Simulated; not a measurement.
# Sn2Mn5N2, a composed functional: a self-consistent calculation at fixed positions

Program: an electronic-structure code (development build), plane waves with its own PAW datasets. The cell is a crystal's, with a point defect. It was generated, and needn't be a real material.

## Input

Lengths are in Å, energies in eV and positions fractional. Keys for the starting density, mixing and convergence are left out.

```yaml
crystal:
  lattice:
    - [4.067867, 0.018041, -4.063291]
    - [0.009488, 4.088324, -0.008553]
    - [4.127592, 0.000935, 4.123016]
  atoms:
    - { symbol: Sn, position: [0.999946, 0.997665, 0.004867] }
    - { symbol: Sn, position: [0.493573, 0.995, 0.496119] }
    - { symbol: Mn, position: [0.255663, 0.483887, 0.750189], spin: 4.5 }
    - { symbol: Mn, position: [0.748938, 0.499066, 0.249871], spin: 4.5 }
    - { symbol: Mn, position: [0.506947, 0.002582, 0.994947], spin: 4.5 }
    - { symbol: Mn, position: [0.25162, 0.485323, 0.256138], spin: -4.5 }
    - { symbol: Mn, position: [0.741608, 0.502394, 0.751749], spin: -4.5 }
    - { symbol: "N", position: [0.996698, 0.509282, 0.496508] }
    - { symbol: "N", position: [0.499614, 0.509807, 0.994004] }
kpoints:
  mp_grid: { grid: [3, 5, 3], shift: [0.0, 0.0, 0.0] }
magnetization:
  spin_polarized: true
scf:
  occupations: { method: gaussian, width: 0.0244 }
hamiltonian:
  pseudopotentials: { kind: paw }
  xc:
    exchange: { pbe: { weight: 1.0, kappa: 1.1, mu: 0.1179 } }
    correlation: { lda: 1.0 }
basis:
  ecutwfc: 420
```

## Result

- Free energy: -32202.4124 eV per cell, -3578.0458 eV per atom (its zero depends on the PAW datasets)
- Energy extrapolated to zero smearing: -32202.4115 eV per cell
- Valence electrons: 113
- k-points at the start of the run: 23
- Spin: collinear
- Total spin moment of the cell: about 3.5 μB

Electrons near each atom are the smooth valence density's integral over a sphere (radii in Å: Sn 1.40, Mn 1.40, N 1.02). The spheres may overlap, only waves up to 11 Å⁻¹ are summed, and the values aren't ionic charges. The spin moments are the program's own, from other spheres that don't overlap.

| Atom | Electrons | Spin moment, μB |
|---|---|---|
| Sn 1 | 12.35 | -0.01 |
| Sn 2 | 12.37 | -0.01 |
| Mn 3 | 14.53 | 2.79 |
| Mn 4 | 14.53 | 2.78 |
| Mn 5 | 14.62 | 2.71 |
| Mn 6 | 14.53 | -2.62 |
| Mn 7 | 14.57 | -2.63 |
| N 8 | 4.76 | 0.02 |
| N 9 | 5.03 | -0.02 |

Long-wave Fourier components of the smooth valence density, as its integral over the cell times exp(-iG·r), in electrons:

| h k l | d, Å | Re | Im |
|---|---|---|---|
| 0 0 1 | 5.834 | 13.0 | -0.15 |
| 1 0 0 | 5.750 | -14.7 | 0.19 |
| 1 0 1 | 4.097 | 0.06 | -0.12 |
| 1 0 -1 | 4.093 | 0.10 | 3.02 |
| 0 1 0 | 4.088 | -23.9 | -1.47 |
| 0 1 1 | 3.349 | 11.2 | -0.47 |
| 0 1 -1 | 3.348 | 11.5 | -0.11 |
| 1 1 0 | 3.342 | -12.1 | 0.04 |
| 1 -1 0 | 3.322 | -7.58 | -0.09 |
| 0 0 2 | 2.917 | -8.04 | 1.99 |
| 1 1 1 | 2.901 | 12.1 | 0.72 |
| 1 1 -1 | 2.899 | 12.2 | 0.21 |
| 1 -1 1 | 2.887 | 12.0 | 1.08 |
| 1 -1 -1 | 2.886 | 12.0 | -0.65 |

This state isn't known to be the ground state.
